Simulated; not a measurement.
# NiMn3N, a composed functional: a self-consistent calculation at fixed positions

Program: an electronic-structure code (development build), plane waves with its own PAW datasets. The cell matches entry 1009044 of the Crystallography Open Database, at 1.036 times its volume per atom.

## Input

Lengths are in Å, energies in eV and positions fractional. Keys for the starting density, mixing and convergence are left out.

```yaml
crystal:
  lattice:
    - [3.932536, 0.0, 0.0]
    - [0.0, 3.932536, 0.0]
    - [0.0, 0.0, 3.932536]
  atoms:
    - { symbol: Ni, position: [0.0, 0.0, 0.0], spin: 2.0 }
    - { symbol: Mn, position: [0.0, 0.5, 0.5], spin: -4.5 }
    - { symbol: Mn, position: [0.5, 0.0, 0.5], spin: 4.5 }
    - { symbol: Mn, position: [0.5, 0.5, 0.0], spin: -4.5 }
    - { symbol: "N", position: [0.5, 0.5, 0.5] }
kpoints:
  mp_grid: { grid: [3, 3, 3], shift: [0, 0, 0] }
magnetization:
  spin_polarized: true
scf:
  occupations: { method: fermi_dirac }
hamiltonian:
  pseudopotentials: { kind: paw }
  xc:
    exchange: pbe
    correlation: pbe
    exx: { coeff: 0.233, omega: 0.191 }
basis:
  ecutwfc: 420
```

## Result

The hybrid ran on the mesh above. Its free energy and density were then corrected to a 5×5×5 mesh, by adding the change that a PBE run showed between the two meshes.

- Free energy: -17917.1028 eV per cell, -3583.4206 eV per atom (its zero depends on the PAW datasets)
- Valence electrons: 68
- k-points at the start of the run: 6
- Spin: collinear
- Total spin moment of the cell: about -3.3 μB

Electrons near each atom are the smooth valence density's integral over a sphere (radii in Å: Ni 1.38, Mn 1.40, N 1.02). The spheres may overlap, only waves up to 11 Å⁻¹ are summed, and the values aren't ionic charges. The spin moments are the program's own, from other spheres that don't overlap.

| Atom | Electrons | Spin moment, μB |
|---|---|---|
| Ni 1 | 17.50 | 0.72 |
| Mn 2 | 14.71 | -3.47 |
| Mn 3 | 14.73 | 3.37 |
| Mn 4 | 14.71 | -3.47 |
| N 5 | 5.24 | 0.03 |

Long-wave Fourier components of the smooth valence density, as its integral over the cell times exp(-iG·r), in electrons:

| h k l | d, Å | Re | Im |
|---|---|---|---|
| 0 0 1 | 3.933 | -0.64 | 0.00 |
| 0 1 0 | 3.933 | -0.63 | 0.00 |
| 1 0 0 | 3.933 | -0.64 | 0.00 |
| 0 1 1 | 2.781 | 6.42 | 0.00 |
| 0 1 -1 | 2.781 | 6.42 | 0.00 |
| 1 0 1 | 2.781 | 6.45 | 0.00 |
| 1 0 -1 | 2.781 | 6.45 | 0.00 |
| 1 1 0 | 2.781 | 6.42 | 0.00 |
| 1 -1 0 | 2.781 | 6.42 | 0.00 |
| 1 1 1 | 2.271 | 34.3 | 0.00 |
| 1 1 -1 | 2.271 | 34.3 | 0.00 |
| 1 -1 1 | 2.271 | 34.3 | 0.00 |
| 1 -1 -1 | 2.271 | 34.3 | 0.00 |
| 0 0 2 | 1.966 | 34.7 | 0.00 |

This state isn't known to be the ground state.
